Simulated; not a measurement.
# O2GaLi, PBE: a self-consistent calculation at fixed positions

Program: an electronic-structure code (development build), plane waves with its own PAW datasets. The cell matches entry 1541860 of the Crystallography Open Database, at 1.010 times its volume per atom.

## Input

Lengths are in Å, energies in eV and positions fractional. Keys for the starting density, mixing and convergence are left out.

```yaml
crystal:
  lattice:
    - [2.920597, 0.0, 0.0]
    - [-1.460298, 2.529311, 0.0]
    - [-1.460298, 0.843104, 4.837398]
  atoms:
    - { symbol: O, position: [0.2417, 0.7583, 0.7251] }
    - { symbol: O, position: [0.7583, 0.2417, 0.2749] }
    - { symbol: Ga, position: [0.5, 0.5, 0.5] }
    - { symbol: Li, position: [0.0, 0.0, 0.0] }
kpoints:
  mp_grid: { grid: [7, 7, 4], shift: [0.5, 0.5, 0.5] }
magnetization:
  spin_polarized: false
scf:
  occupations: { method: cold, width: 0.0141 }
  lower_state_search: "off"
hamiltonian:
  pseudopotentials: { kind: paw }
  xc: pbe
basis:
  ecutwfc: 420
```

## Result

- Free energy: -5125.4172 eV per cell, -1281.3543 eV per atom (its zero depends on the PAW datasets)
- Energy extrapolated to zero smearing: -5125.4172 eV per cell
- Valence electrons: 28
- k-points at the start of the run: 56
- Spin: not polarised

Electrons near each atom are the smooth valence density's integral over a sphere (radii in Å: O 0.95, Ga 1.40, Li 1.40). The spheres may overlap, only waves up to 11 Å⁻¹ are summed, and the values aren't ionic charges.

| Atom | Electrons |
|---|---|
| O 1 | 5.75 |
| O 2 | 5.75 |
| Ga 3 | 12.91 |
| Li 4 | 3.27 |

Long-wave Fourier components of the smooth valence density, as its integral over the cell times exp(-iG·r), in electrons:

| h k l | d, Å | Re | Im |
|---|---|---|---|
| 0 0 1 | 4.837 | -10.2 | 0.00 |
| 0 1 0 | 2.492 | -6.02 | 0.00 |
| 1 -1 -1 | 2.492 | -6.02 | 0.00 |
| 1 0 0 | 2.492 | -6.02 | 0.00 |
| 0 0 2 | 2.419 | 2.43 | 0.00 |
| 0 1 1 | 2.388 | 2.07 | 0.00 |
| 1 -1 0 | 2.388 | 2.07 | 0.00 |
| 1 0 -1 | 2.388 | 2.07 | 0.00 |
| 0 1 -1 | 2.075 | 15.0 | 0.00 |
| 1 -1 -2 | 2.075 | 15.0 | 0.00 |
| 1 0 1 | 2.075 | 15.0 | 0.00 |
| 0 1 2 | 1.907 | -3.83 | 0.00 |
| 1 0 -2 | 1.907 | -3.83 | 0.00 |
| 1 -1 1 | 1.907 | -3.83 | 0.00 |

This state isn't known to be the ground state.
